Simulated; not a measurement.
# F6Cs2Rh, PBE: a self-consistent calculation at fixed positions

Program: an electronic-structure code (development build), plane waves with its own PAW datasets. The cell is a crystal's, with a point defect. It was generated, and needn't be a real material.

## Input

Lengths are in Å, energies in eV and positions fractional. Keys for the starting density, mixing and convergence are left out.

```yaml
crystal:
  lattice:
    - [6.132602, -0.102748, 0.134565]
    - [-3.155283, 5.464985, -0.180329]
    - [0.10797, -0.104735, 5.269461]
  atoms:
    - { symbol: F, position: [0.058328, 0.036418, 0.541455] }
    - { symbol: Cs, position: [0.649063, 0.316617, 0.205389] }
    - { symbol: Cs, position: [0.332695, 0.661956, 0.832779] }
    - { symbol: F, position: [0.119866, 0.283942, 0.306686] }
    - { symbol: F, position: [0.696248, 0.847972, 0.216711] }
    - { symbol: F, position: [0.150883, 0.863673, 0.272472] }
    - { symbol: F, position: [0.299739, 0.138583, 0.734428] }
    - { symbol: Rh, position: [0.859116, 0.686145, 0.764747] }
    - { symbol: F, position: [0.855161, 0.157783, 0.721119] }
kpoints:
  mp_grid: { grid: [4, 4, 4], shift: [0.0, 0.0, 0.5] }
magnetization:
  spin_polarized: false
scf:
  occupations: { method: fermi_dirac }
  lower_state_search: "off"
hamiltonian:
  pseudopotentials: { kind: paw }
  xc: pbe
basis:
  ecutwfc: 420
```

## Result

- Free energy: -22583.1737 eV per cell, -2509.2415 eV per atom (its zero depends on the PAW datasets)
- Energy extrapolated to zero smearing: -22582.9071 eV per cell
- Valence electrons: 77
- k-points at the start of the run: 32
- Spin: not polarised

Electrons near each atom are the smooth valence density's integral over a sphere (radii in Å: F 0.96, Cs 1.40, Rh 1.40). The spheres may overlap, only waves up to 11 Å⁻¹ are summed, and the values aren't ionic charges.

| Atom | Electrons |
|---|---|
| F 1 | 6.43 |
| Cs 2 | 6.67 |
| Cs 3 | 6.68 |
| F 4 | 6.51 |
| F 5 | 6.54 |
| F 6 | 6.54 |
| F 7 | 6.55 |
| Rh 8 | 15.59 |
| F 9 | 6.53 |

Long-wave Fourier components of the smooth valence density, as the integral over the cell of the density times exp(-iG·r), in electrons:

| h k l | d, Å | Re | Im |
|---|---|---|---|
| 0 1 0 | 5.408 | 9.45 | 4.86 |
| 1 -1 0 | 5.405 | 14.0 | -8.08 |
| 0 0 1 | 5.263 | -3.74 | 8.97 |
| 1 0 0 | 5.259 | 16.9 | 3.80 |
| 1 -1 1 | 3.881 | 0.69 | 3.84 |
| 0 1 -1 | 3.849 | -3.04 | 9.69 |
| 1 0 1 | 3.751 | -13.7 | 10.9 |
| 0 1 1 | 3.699 | -12.1 | 4.06 |
| 1 0 -1 | 3.690 | -4.37 | -0.90 |
| 1 -1 -1 | 3.669 | -14.0 | -3.51 |
| 1 -2 0 | 3.152 | -3.89 | -1.11 |
| 1 1 0 | 3.065 | -3.87 | -3.77 |
| 2 -1 0 | 3.063 | 5.62 | -2.98 |
| 1 -2 1 | 2.773 | -0.67 | -5.65 |

This state isn't known to be the ground state.
